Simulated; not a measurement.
# Li4Mn4P4, PBE +U: a self-consistent calculation at fixed positions

Program: an electronic-structure code (development build), plane waves with its own PAW datasets. The cell is a crystal's, with a point defect. It was generated, and needn't be a real material.

## Input

Lengths are in Å, energies in eV and positions fractional. Keys for the starting density, mixing and convergence are left out.

```yaml
crystal:
  lattice:
    - [8.16508, -0.040667, 0.079839]
    - [-0.020334, 4.139148, -0.043407]
    - [0.057537, -0.062564, 5.949237]
  atoms:
    - { symbol: Li, position: [0.000286, 0.006287, 0.987391] }
    - { symbol: Mn, position: [0.49502, 0.004666, 0.993451], spin: 4.5 }
    - { symbol: Mn, position: [0.24273, 0.495331, 0.989701], spin: 4.5 }
    - { symbol: Mn, position: [0.746367, 0.492751, 0.981716], spin: 4.5 }
    - { symbol: P, position: [0.007832, 0.519067, 0.778299] }
    - { symbol: P, position: [0.491946, 0.473996, 0.754974] }
    - { symbol: P, position: [0.250358, 0.001152, 0.222882] }
    - { symbol: P, position: [0.744966, 0.995207, 0.245659] }
    - { symbol: Mn, position: [0.003353, 0.987284, 0.491901], spin: 4.5 }
    - { symbol: Li, position: [0.492949, 0.018549, 0.481211] }
    - { symbol: Li, position: [0.253024, 0.507742, 0.509267] }
    - { symbol: Li, position: [0.740927, 0.506174, 0.48118] }
kpoints:
  mp_grid: { grid: [3, 4, 3], shift: [0.5, 0.5, 0.5] }
magnetization:
  spin_polarized: true
scf:
  occupations: { method: fermi_dirac, width: 0.1163 }
hamiltonian:
  pseudopotentials: { kind: paw }
  xc: pbe
  hubbard:
    projectors: all-electron-ortho-atomic
    sites: [{ species: Mn, l: d, u_eff: 4.06 }]
total_charge: 1
basis:
  ecutwfc: 420
```

## Result

- Free energy: -19444.1091 eV per cell, -1620.3424 eV per atom (its zero depends on the PAW datasets)
- Energy extrapolated to zero smearing: -19444.0480 eV per cell
- Valence electrons: 91
- k-points at the start of the run: 18
- Spin: collinear
- Total spin moment of the cell: about 9.0 μB

Electrons near each atom are the smooth valence density's integral over a sphere (radii in Å: Li 1.40, Mn 1.40, P 1.39). The spheres may overlap, only waves up to 11 Å⁻¹ are summed, and the values aren't ionic charges. The spin moments are the program's own, from other spheres that don't overlap.

| Atom | Electrons | Spin moment, μB |
|---|---|---|
| Li 1 | 3.05 | -0.01 |
| Mn 2 | 14.15 | -4.11 |
| Mn 3 | 14.22 | 4.00 |
| Mn 4 | 14.02 | 4.20 |
| P 5 | 4.66 | -0.12 |
| P 6 | 4.68 | -0.04 |
| P 7 | 4.67 | -0.09 |
| P 8 | 4.58 | -0.09 |
| Mn 9 | 13.82 | 4.40 |
| Li 10 | 2.83 | 0.01 |
| Li 11 | 2.81 | 0.00 |
| Li 12 | 2.79 | 0.00 |

Long-wave Fourier components of the smooth valence density, as its integral over the cell times exp(-iG·r), in electrons:

| h k l | d, Å | Re | Im |
|---|---|---|---|
| 1 0 0 | 8.164 | -0.08 | -1.30 |
| 0 0 1 | 5.947 | 23.2 | 1.99 |
| 1 0 1 | 4.852 | -19.4 | -1.27 |
| 1 0 -1 | 4.763 | -19.7 | 0.03 |
| 0 1 0 | 4.138 | 0.05 | -0.52 |
| 2 0 0 | 4.082 | 0.03 | -1.55 |
| 1 -1 0 | 3.705 | -0.32 | -2.58 |
| 1 1 0 | 3.677 | -0.13 | 1.75 |
| 0 1 -1 | 3.431 | -18.2 | 9.41 |
| 2 0 1 | 3.396 | -17.9 | 6.79 |
| 0 1 1 | 3.364 | -17.5 | -13.1 |
| 2 0 -1 | 3.336 | -17.6 | -7.29 |
| 1 -1 1 | 3.184 | -17.6 | -0.13 |
| 1 1 -1 | 3.141 | -17.2 | -0.65 |

This state isn't known to be the ground state.
